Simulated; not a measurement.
# Ru3K, LDA: a self-consistent calculation at fixed positions

Program: an electronic-structure code (development build), plane waves with its own PAW datasets. The cell is a known structure type with other elements put in, at an estimated volume. It was generated, and needn't be a real material.

## Input

Lengths are in Å, energies in eV and positions fractional. Keys for the starting density, mixing and convergence are left out.

```yaml
crystal:
  lattice:
    - [4.207931, 0.0, 0.0]
    - [0.0, 4.207931, 0.0]
    - [0.0, 0.0, 4.207931]
  atoms:
    - { symbol: Ru, position: [0.0, 0.5, 0.5] }
    - { symbol: Ru, position: [0.5, 0.0, 0.5] }
    - { symbol: Ru, position: [0.5, 0.5, 0.0] }
    - { symbol: K, position: [0.0, 0.0, 0.0] }
kpoints:
  mp_grid: { grid: [4, 4, 4], shift: [0.5, 0.5, 0.5] }
magnetization:
  spin_polarized: false
scf:
  occupations: { method: fermi_dirac }
  lower_state_search: "off"
hamiltonian:
  pseudopotentials: { kind: paw }
  xc: lda
basis:
  ecutwfc: 420
```

## Result

- Free energy: -18763.4748 eV per cell, -4690.8687 eV per atom (its zero depends on the PAW datasets)
- Energy extrapolated to zero smearing: -18763.3170 eV per cell
- Valence electrons: 57
- k-points at the start of the run: 4
- Spin: not polarised

Electrons near each atom are the smooth valence density's integral over a sphere (radii in Å: Ru 1.40, K 1.40). The spheres may overlap, only waves up to 11 Å⁻¹ are summed, and the values aren't ionic charges.

| Atom | Electrons |
|---|---|
| Ru 1 | 14.78 |
| Ru 2 | 14.78 |
| Ru 3 | 14.78 |
| K 4 | 8.23 |

Long-wave Fourier components of the smooth valence density, as its integral over the cell times exp(-iG·r), in electrons:

| h k l | d, Å | Re | Im |
|---|---|---|---|
| 0 0 1 | 4.208 | -5.68 | 0.00 |
| 0 1 0 | 4.208 | -5.68 | 0.00 |
| 1 0 0 | 4.208 | -5.68 | 0.00 |
| 0 1 1 | 2.975 | -4.51 | 0.00 |
| 0 1 -1 | 2.975 | -4.51 | 0.00 |
| 1 0 1 | 2.975 | -4.51 | 0.00 |
| 1 0 -1 | 2.975 | -4.51 | 0.00 |
| 1 1 0 | 2.975 | -4.51 | 0.00 |
| 1 -1 0 | 2.975 | -4.51 | 0.00 |
| 1 1 1 | 2.429 | 26.9 | 0.00 |
| 1 1 -1 | 2.429 | 26.9 | 0.00 |
| 1 -1 1 | 2.429 | 26.9 | 0.00 |
| 1 -1 -1 | 2.429 | 26.9 | 0.00 |
| 0 0 2 | 2.104 | 22.0 | 0.00 |

This state isn't known to be the ground state.
